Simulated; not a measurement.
# HSb, r2SCAN with spin-orbit coupling: a self-consistent calculation at fixed positions

Program: an electronic-structure code (development build), plane waves with its own PAW datasets. The cell is a known structure type with other elements put in, then strained and with its atoms displaced. It was generated, and needn't be a real material.

## Input

Lengths are in Å, energies in eV and positions fractional. Keys for the starting density, mixing and convergence are left out.

```yaml
crystal:
  lattice:
    - [0.029042, 2.888657, 2.926649]
    - [2.883634, 0.044029, 2.911663]
    - [2.905961, 2.895997, 0.021702]
  atoms:
    - { symbol: H, position: [0.995191, 0.99506, 0.9989] }
    - { symbol: Sb, position: [0.511501, 0.503283, 0.495427] }
kpoints:
  mp_grid: { grid: [5, 5, 5], shift: [0.5, 0.0, 0.0] }
magnetization:
  noncollinear: true
  spin_orbit: true
scf:
  occupations: { method: fermi_dirac, width: 0.0365 }
hamiltonian:
  pseudopotentials: { kind: paw_fr }
  xc: r2scan
basis:
  ecutwfc: 500
```

## Result

- Free energy: -6501.4858 eV per cell, -3250.7429 eV per atom (its zero depends on the PAW datasets)
- Energy extrapolated to zero smearing: -6501.4820 eV per cell
- Valence electrons: 16
- k-points at the start of the run: 63
- Spin: spinor wavefunctions, with every site's spin moment under 0.01 μB

Electrons near each atom are the smooth valence density's integral over a sphere (radii in Å: H 0.66, Sb 1.40). The spheres may overlap, only waves up to 11 Å⁻¹ are summed, and the values aren't ionic charges.

| Atom | Electrons |
|---|---|
| H 1 | 0.47 |
| Sb 2 | 12.68 |

Long-wave Fourier components of the smooth valence density, as its integral over the cell times exp(-iG·r), in electrons:

| h k l | d, Å | Re | Im |
|---|---|---|---|
| 1 1 1 | 3.369 | -8.83 | 0.66 |
| 0 0 1 | 3.336 | -8.78 | -0.27 |
| 1 0 0 | 3.324 | -8.76 | 0.71 |
| 0 1 0 | 3.301 | -8.72 | 0.22 |
| 1 1 0 | 2.908 | 9.11 | -0.75 |
| 0 1 1 | 2.880 | 9.09 | 0.09 |
| 1 0 1 | 2.870 | 9.05 | -0.34 |
| 2 1 1 | 2.056 | 6.38 | -0.78 |
| 1 1 2 | 2.051 | 6.41 | -0.18 |
| 1 2 1 | 2.049 | 6.38 | -0.47 |
| 1 0 -1 | 2.044 | 6.37 | -0.59 |
| 0 1 -1 | 2.030 | 6.33 | -0.28 |
| 1 -1 0 | 2.015 | 6.29 | -0.30 |
| 2 2 1 | 1.760 | -4.71 | 0.82 |

This state isn't known to be the ground state.
